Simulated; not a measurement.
# Fe3TlGe2Pr2, r2SCAN: a self-consistent calculation at fixed positions

Program: an electronic-structure code (development build), plane waves with its own PAW datasets. The cell is a stack of two films. It was generated, and needn't be a real material.

## Input

Lengths are in Å, energies in eV and positions fractional. Keys for the starting density, mixing and convergence are left out.

```yaml
crystal:
  lattice:
    - [5.115434, 0.003031, -0.02252]
    - [2.560851, 5.151011, 0.052887]
    - [-0.032026, 0.088218, 6.930119]
  atoms:
    - { symbol: Fe, position: [0.719882, 0.26095, 0.173687] }
    - { symbol: Fe, position: [0.784021, 0.715328, 0.139174] }
    - { symbol: Fe, position: [0.226323, 0.300191, 0.166306] }
    - { symbol: Tl, position: [0.259951, 0.802673, 0.141258] }
    - { symbol: Ge, position: [0.625304, 0.670219, 0.845503] }
    - { symbol: Ge, position: [0.47744, 0.010468, 0.471082] }
    - { symbol: Pr, position: [0.966834, 0.141465, 0.790828] }
    - { symbol: Pr, position: [0.253491, 0.560778, 0.479617] }
kpoints:
  mp_grid: { grid: [4, 4, 3], shift: [0.0, 0.0, 0.0] }
magnetization:
  spin_polarized: false
scf:
  occupations: { method: fermi_dirac }
  lower_state_search: "off"
hamiltonian:
  pseudopotentials: { kind: paw }
  xc: r2scan
basis:
  ecutwfc: 500
```

## Result

- Free energy: -47410.6817 eV per cell, -5926.3352 eV per atom (its zero depends on the PAW datasets)
- Energy extrapolated to zero smearing: -47410.2105 eV per cell
- Valence electrons: 115
- k-points at the start of the run: 26
- Spin: not polarised

Electrons near each atom are the smooth valence density's integral over a sphere (radii in Å: Fe 1.40, Tl 1.40, Ge 1.40, Pr 1.40). The spheres may overlap, only waves up to 11 Å⁻¹ are summed, and the values aren't ionic charges.

| Atom | Electrons |
|---|---|
| Fe 1 | 15.39 |
| Fe 2 | 15.71 |
| Fe 3 | 15.60 |
| Tl 4 | 11.68 |
| Ge 5 | 13.07 |
| Ge 6 | 12.86 |
| Pr 7 | 10.44 |
| Pr 8 | 10.51 |

Long-wave Fourier components of the smooth valence density, as its integral over the cell times exp(-iG·r), in electrons:

| h k l | d, Å | Re | Im |
|---|---|---|---|
| 0 0 1 | 6.928 | 17.8 | -29.1 |
| 0 1 0 | 5.148 | -1.67 | 2.00 |
| 1 1 0 | 4.584 | -9.57 | -9.48 |
| 1 0 0 | 4.579 | -9.90 | 3.44 |
| 0 1 1 | 4.183 | -16.0 | 6.82 |
| 0 1 -1 | 4.083 | -0.02 | -0.49 |
| 1 0 -1 | 3.854 | 15.8 | 14.6 |
| 1 1 1 | 3.828 | 18.6 | -5.37 |
| 1 1 -1 | 3.817 | -10.7 | -21.3 |
| 1 0 1 | 3.786 | 3.70 | 17.1 |
| 0 0 2 | 3.464 | -10.3 | -22.1 |
| 0 1 2 | 2.908 | -2.22 | 13.6 |
| 1 2 0 | 2.852 | 8.73 | -14.1 |
| 1 -1 0 | 2.848 | 3.34 | 5.78 |

This state isn't known to be the ground state.
